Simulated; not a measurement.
# Si2AgCuSr, PBE0: a self-consistent calculation at fixed positions

Program: an electronic-structure code (development build), plane waves with its own PAW datasets. The cell is a crystal's, with a point defect. It was generated, and needn't be a real material.

## Input

Lengths are in Å, energies in eV and positions fractional. Keys for the starting density, mixing and convergence are left out.

```yaml
crystal:
  lattice:
    - [-0.003366, 4.465157, -0.035665]
    - [4.306196, -0.003366, -0.03367]
    - [2.191696, 2.273563, -4.931241]
  atoms:
    - { symbol: Si, position: [0.400016, 0.402545, 0.237002] }
    - { symbol: Si, position: [0.624876, 0.608751, 0.78243] }
    - { symbol: Ag, position: [0.738476, 0.270121, 0.519016] }
    - { symbol: Cu, position: [0.272609, 0.76106, 0.485133] }
    - { symbol: Sr, position: [0.031524, 0.985471, 0.992653] }
kpoints:
  mp_grid: { grid: [3, 3, 2], shift: [0, 0, 0] }
magnetization:
  spin_polarized: false
scf:
  occupations: { method: gaussian, width: 0.0775 }
hamiltonian:
  pseudopotentials: { kind: paw }
  xc: pbe0
basis:
  ecutwfc: 420
```

## Result

The hybrid ran on the mesh above. Its free energy and density were then corrected to a 5×5×4 mesh, by adding the change that a PBE run showed between the two meshes.

- Free energy: -19038.0354 eV per cell, -3807.6071 eV per atom (its zero depends on the PAW datasets)
- Valence electrons: 56
- k-points at the start of the run: 10
- Spin: not polarised

Electrons near each atom are the smooth valence density's integral over a sphere (radii in Å: Si 1.40, Ag 1.40, Cu 1.40, Sr 1.40). The spheres may overlap, only waves up to 11 Å⁻¹ are summed, and the values aren't ionic charges.

| Atom | Electrons |
|---|---|
| Si 1 | 3.51 |
| Si 2 | 3.50 |
| Ag 3 | 18.31 |
| Cu 4 | 18.54 |
| Sr 5 | 8.11 |

Long-wave Fourier components of the smooth valence density, as its integral over the cell times exp(-iG·r), in electrons:

| h k l | d, Å | Re | Im |
|---|---|---|---|
| 0 0 1 | 4.896 | -25.1 | 0.61 |
| 1 0 1 | 4.088 | 3.20 | 0.76 |
| 1 0 0 | 4.037 | -0.39 | -2.17 |
| 0 1 1 | 3.965 | 7.29 | -0.66 |
| 0 1 0 | 3.918 | 2.22 | 2.11 |
| 1 -1 0 | 3.102 | -20.6 | -2.95 |
| 1 1 1 | 3.097 | -20.4 | 3.28 |
| 1 0 2 | 2.656 | 7.12 | -3.01 |
| 1 1 2 | 2.645 | 28.7 | -3.72 |
| 0 1 2 | 2.621 | -1.17 | 3.59 |
| 1 -1 1 | 2.620 | 28.9 | 0.24 |
| 1 -1 -1 | 2.620 | 28.0 | 0.04 |
| 1 0 -1 | 2.614 | 9.70 | 1.25 |
| 1 1 0 | 2.590 | 28.5 | -3.89 |

This state isn't known to be the ground state.
